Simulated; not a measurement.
# NaNbO3, r2SCAN0: a self-consistent calculation at fixed positions

Program: an electronic-structure code (development build), plane waves with its own PAW datasets. The cell matches entry 1011064 of the Crystallography Open Database, at 1.015 times its volume per atom.

## Input

Lengths are in Å, energies in eV and positions fractional. Keys for the starting density, mixing and convergence are left out.

```yaml
crystal:
  lattice:
    - [3.92573267, 0.0, 0.0]
    - [0.0, 3.92573267, 0.0]
    - [0.0, 0.0, 3.92573267]
  atoms:
    - { symbol: Na, position: [0.0, 0.0, 0.0] }
    - { symbol: Nb, position: [0.5, 0.5, 0.5] }
    - { symbol: O, position: [0.5, 0.5, 0.0] }
    - { symbol: O, position: [0.0, 0.5, 0.5] }
    - { symbol: O, position: [0.5, 0.0, 0.5] }
kpoints:
  mp_grid: { grid: [2, 2, 2], shift: [0, 0, 0] }
magnetization:
  spin_polarized: false
scf:
  occupations: { method: fermi_dirac }
hamiltonian:
  pseudopotentials: { kind: paw }
  xc: r2scan0
basis:
  ecutwfc: 500
```

## Result

The hybrid ran on the mesh above. Its free energy and density were then corrected to a 5×5×5 mesh, by adding the change that an r2SCAN run showed between the two meshes.

- Free energy: -7761.3044 eV per cell, -1552.2609 eV per atom (its zero depends on the PAW datasets)
- Valence electrons: 40
- k-points at the start of the run: 4
- Spin: not polarised

Electrons near each atom are the smooth valence density's integral over a sphere (radii in Å: Na 1.40, Nb 1.40, O 0.95). The spheres may overlap, only waves up to 11 Å⁻¹ are summed, and the values aren't ionic charges.

| Atom | Electrons |
|---|---|
| Na 1 | 8.20 |
| Nb 2 | 12.05 |
| O 3 | 5.84 |
| O 4 | 5.84 |
| O 5 | 5.84 |

Long-wave Fourier components of the smooth valence density, as its integral over the cell times exp(-iG·r), in electrons:

| h k l | d, Å | Re | Im |
|---|---|---|---|
| 0 0 1 | 3.926 | -6.15 | 0.00 |
| 0 1 0 | 3.926 | -6.15 | 0.00 |
| 1 0 0 | 3.926 | -6.15 | 0.00 |
| 0 1 1 | 2.776 | 8.06 | 0.00 |
| 0 1 -1 | 2.776 | 8.06 | 0.00 |
| 1 0 1 | 2.776 | 8.06 | 0.00 |
| 1 0 -1 | 2.776 | 8.06 | 0.00 |
| 1 1 0 | 2.776 | 8.06 | 0.00 |
| 1 -1 0 | 2.776 | 8.06 | 0.00 |
| 1 1 1 | 2.267 | 12.0 | 0.00 |
| 1 1 -1 | 2.267 | 12.0 | 0.00 |
| 1 -1 1 | 2.267 | 12.0 | 0.00 |
| 1 -1 -1 | 2.267 | 12.0 | 0.00 |
| 0 0 2 | 1.963 | 17.8 | 0.00 |

This state isn't known to be the ground state.
